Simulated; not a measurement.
# Pd2Cu2Se10Rb2, PBE: a self-consistent calculation at fixed positions

Program: an electronic-structure code (development build), plane waves with its own PAW datasets. The cell is strained, with displaced atoms. It was generated, and needn't be a real material.

## Input

Lengths are in Å, energies in eV and positions fractional. Keys for the starting density, mixing and convergence are left out.

```yaml
crystal:
  lattice:
    - [6.156701, -0.051996, -0.002959]
    - [-0.060428, 7.031574, 0.031263]
    - [-1.887421, 0.053708, 8.592402]
  atoms:
    - { symbol: Pd, position: [0.493777, 0.002427, 0.501909] }
    - { symbol: Pd, position: [0.504493, 0.499281, 0.492226] }
    - { symbol: Cu, position: [0.107845, 0.237593, 0.608157] }
    - { symbol: Cu, position: [0.897961, 0.749604, 0.395026] }
    - { symbol: Se, position: [0.739131, 0.234901, 0.632751] }
    - { symbol: Se, position: [0.286226, 0.768228, 0.366951] }
    - { symbol: Se, position: [0.701053, 0.243722, 0.89887] }
    - { symbol: Se, position: [0.285145, 0.766306, 0.103931] }
    - { symbol: Se, position: [0.027187, 0.752527, 0.660413] }
    - { symbol: Se, position: [0.959113, 0.238931, 0.341679] }
    - { symbol: Se, position: [0.319125, 0.983391, 0.715683] }
    - { symbol: Se, position: [0.699104, 0.484267, 0.287058] }
    - { symbol: Se, position: [0.683695, 0.002007, 0.28738] }
    - { symbol: Se, position: [0.308498, 0.498207, 0.717048] }
    - { symbol: Rb, position: [0.262557, 0.274398, 0.051678] }
    - { symbol: Rb, position: [0.736009, 0.74192, 0.942432] }
kpoints:
  mp_grid: { grid: [3, 3, 2], shift: [0.5, 0.0, 0.5] }
magnetization:
  spin_polarized: false
scf:
  occupations: { method: fermi_dirac }
  lower_state_search: "off"
hamiltonian:
  pseudopotentials: { kind: paw }
  xc: pbe
basis:
  ecutwfc: 420
```

## Result

- Free energy: -88426.9410 eV per cell, -5526.6838 eV per atom (its zero depends on the PAW datasets)
- Energy extrapolated to zero smearing: -88426.9380 eV per cell
- Valence electrons: 252
- k-points at the start of the run: 9
- Spin: not polarised

Electrons near each atom are the smooth valence density's integral over a sphere (radii in Å: Pd 1.40, Cu 1.40, Se 1.40, Rb 1.40). The spheres may overlap, only waves up to 11 Å⁻¹ are summed, and the values aren't ionic charges.

| Atom | Electrons |
|---|---|
| Pd 1 | 17.72 |
| Pd 2 | 17.43 |
| Cu 3 | 18.97 |
| Cu 4 | 18.90 |
| Se 5 | 15.22 |
| Se 6 | 15.37 |
| Se 7 | 14.97 |
| Se 8 | 15.03 |
| Se 9 | 15.09 |
| Se 10 | 15.17 |
| Se 11 | 15.21 |
| Se 12 | 15.20 |
| Se 13 | 15.20 |
| Se 14 | 15.07 |
| Rb 15 | 7.47 |
| Rb 16 | 7.47 |

Long-wave Fourier components of the smooth valence density, as its integral over the cell times exp(-iG·r), in electrons:

| h k l | d, Å | Re | Im |
|---|---|---|---|
| 0 0 1 | 8.591 | -73.2 | -0.01 |
| 0 1 0 | 7.031 | 6.20 | -0.50 |
| 1 0 0 | 6.012 | -10.6 | 0.84 |
| 1 0 -1 | 5.514 | -32.1 | -2.22 |
| 0 1 1 | 5.465 | 24.7 | 0.58 |
| 0 1 -1 | 5.418 | -31.5 | -0.42 |
| 1 -1 0 | 4.603 | -27.7 | -2.00 |
| 1 1 0 | 4.536 | 26.3 | -2.11 |
| 1 0 1 | 4.493 | 21.5 | -0.37 |
| 1 -1 -1 | 4.380 | -13.1 | -1.58 |
| 1 1 -1 | 4.299 | 17.0 | 5.13 |
| 0 0 2 | 4.296 | -7.42 | 2.29 |
| 1 0 -2 | 3.916 | 32.7 | 3.96 |
| 1 -1 1 | 3.797 | 1.44 | 1.91 |

This state isn't known to be the ground state.
